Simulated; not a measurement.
# La2Cu2Ga5, r2SCAN: a self-consistent calculation at fixed positions

Program: an electronic-structure code (development build), plane waves with its own PAW datasets. The cell is a crystal's, with a point defect. It was generated, and needn't be a real material.

## Input

Lengths are in Å, energies in eV and positions fractional. Keys for the starting density, mixing and convergence are left out.

```yaml
crystal:
  lattice:
    - [0.053016, 8.647969, 0.204669]
    - [4.079147, 0.026508, 0.066457]
    - [1.967859, 2.044406, -5.413675]
  atoms:
    - { symbol: La, position: [0.065888, 0.118246, 0.768648] }
    - { symbol: La, position: [0.558846, 0.12171, 0.767607] }
    - { symbol: Cu, position: [0.257732, 0.488525, 0.980552] }
    - { symbol: Cu, position: [0.75044, 0.537233, 0.979305] }
    - { symbol: Ga, position: [0.42753, 0.364112, 0.280384] }
    - { symbol: Ga, position: [0.94005, 0.397594, 0.257301] }
    - { symbol: Ga, position: [0.679869, 0.860918, 0.262135] }
    - { symbol: Ga, position: [0.383908, 0.744845, 0.530273] }
    - { symbol: Ga, position: [0.872879, 0.743519, 0.521748] }
kpoints:
  mp_grid: { grid: [3, 5, 4], shift: [0.5, 0.5, 0.5] }
magnetization:
  spin_polarized: false
scf:
  occupations: { method: fermi_dirac, width: 0.0407 }
  lower_state_search: "off"
hamiltonian:
  pseudopotentials: { kind: paw }
  xc: r2scan
basis:
  ecutwfc: 500
```

## Result

- Free energy: -44746.9157 eV per cell, -4971.8795 eV per atom (its zero depends on the PAW datasets)
- Energy extrapolated to zero smearing: -44746.9092 eV per cell
- Valence electrons: 125
- k-points at the start of the run: 30
- Spin: not polarised

Electrons near each atom are the smooth valence density's integral over a sphere (radii in Å: La 1.40, Cu 1.40, Ga 1.40). The spheres may overlap, only waves up to 11 Å⁻¹ are summed, and the values aren't ionic charges.

| Atom | Electrons |
|---|---|
| La 1 | 8.14 |
| La 2 | 8.19 |
| Cu 3 | 18.45 |
| Cu 4 | 18.62 |
| Ga 5 | 12.12 |
| Ga 6 | 12.10 |
| Ga 7 | 12.14 |
| Ga 8 | 12.31 |
| Ga 9 | 12.25 |

Long-wave Fourier components of the smooth valence density, as its integral over the cell times exp(-iG·r), in electrons:

| h k l | d, Å | Re | Im |
|---|---|---|---|
| 1 0 0 | 8.173 | -6.42 | 10.5 |
| 0 0 1 | 5.491 | 10.1 | -10.6 |
| 1 0 1 | 5.460 | 11.6 | 2.85 |
| 2 0 0 | 4.086 | -15.7 | 21.6 |
| 1 0 -1 | 3.993 | -7.60 | -3.75 |
| 2 0 1 | 3.957 | -21.3 | -24.0 |
| 0 1 0 | 3.862 | -32.6 | 9.46 |
| 0 1 1 | 3.784 | -30.5 | -5.28 |
| 1 -1 0 | 3.626 | 9.83 | 8.27 |
| 1 1 1 | 3.624 | 1.08 | 11.3 |
| 1 1 0 | 3.372 | -16.5 | 3.47 |
| 1 -1 -1 | 3.271 | -4.09 | 2.85 |
| 2 1 1 | 2.982 | 27.4 | -2.89 |
| 2 -1 0 | 2.948 | 26.8 | -2.37 |

This state isn't known to be the ground state.
